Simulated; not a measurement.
# C2Br2, r2SCAN: a self-consistent calculation at fixed positions

Program: an electronic-structure code (development build), plane waves with its own PAW datasets. The cell is a known structure type with other elements put in, then strained and with its atoms displaced. It was generated, and needn't be a real material.

## Input

Lengths are in Å, energies in eV and positions fractional. Keys for the starting density, mixing and convergence are left out.

```yaml
crystal:
  lattice:
    - [3.912899, 0.014785, 0.008749]
    - [1.936612, -5.322177, -0.066903]
    - [-0.009018, -0.054753, -4.028798]
  atoms:
    - { symbol: C, position: [0.468242, 0.265175, 0.746141] }
    - { symbol: C, position: [0.628047, 0.789654, 0.272815] }
    - { symbol: Br, position: [0.151358, 0.698061, 0.74979] }
    - { symbol: Br, position: [0.836495, 0.222554, 0.250955] }
kpoints:
  mp_grid: { grid: [5, 4, 5], shift: [0.0, 0.0, 0.0] }
magnetization:
  spin_polarized: false
scf:
  occupations: { method: cold, width: 0.012 }
  lower_state_search: "off"
hamiltonian:
  pseudopotentials: { kind: paw }
  xc: r2scan
basis:
  ecutwfc: 500
```

## Result

- Free energy: -6076.9550 eV per cell, -1519.2387 eV per atom (its zero depends on the PAW datasets)
- Energy extrapolated to zero smearing: -6076.9549 eV per cell
- Valence electrons: 22
- k-points at the start of the run: 51
- Spin: not polarised

Electrons near each atom are the smooth valence density's integral over a sphere (radii in Å: C 1.06, Br 1.40). The spheres may overlap, only waves up to 11 Å⁻¹ are summed, and the values aren't ionic charges.

| Atom | Electrons |
|---|---|
| C 1 | 3.00 |
| C 2 | 2.89 |
| Br 3 | 5.86 |
| Br 4 | 5.87 |

Long-wave Fourier components of the smooth valence density, as its integral over the cell times exp(-iG·r), in electrons:

| h k l | d, Å | Re | Im |
|---|---|---|---|
| 0 1 0 | 5.328 | -0.27 | -0.27 |
| 0 0 1 | 4.028 | -0.49 | 0.02 |
| 1 0 0 | 3.682 | -0.20 | 1.49 |
| 1 1 0 | 3.664 | 3.12 | 2.89 |
| 0 1 1 | 3.255 | -1.75 | -2.56 |
| 0 1 -1 | 3.172 | 1.44 | 2.00 |
| 1 0 -1 | 2.736 | -5.33 | 0.28 |
| 1 1 1 | 2.717 | -5.12 | 0.60 |
| 1 1 -1 | 2.703 | 5.48 | -0.41 |
| 1 0 1 | 2.700 | 5.63 | -0.60 |
| 0 2 0 | 2.664 | -7.05 | -0.93 |
| 1 -1 0 | 2.640 | -2.24 | 0.48 |
| 1 2 0 | 2.620 | -0.23 | -3.00 |
| 0 2 1 | 2.250 | 0.96 | -0.18 |

This state isn't known to be the ground state.
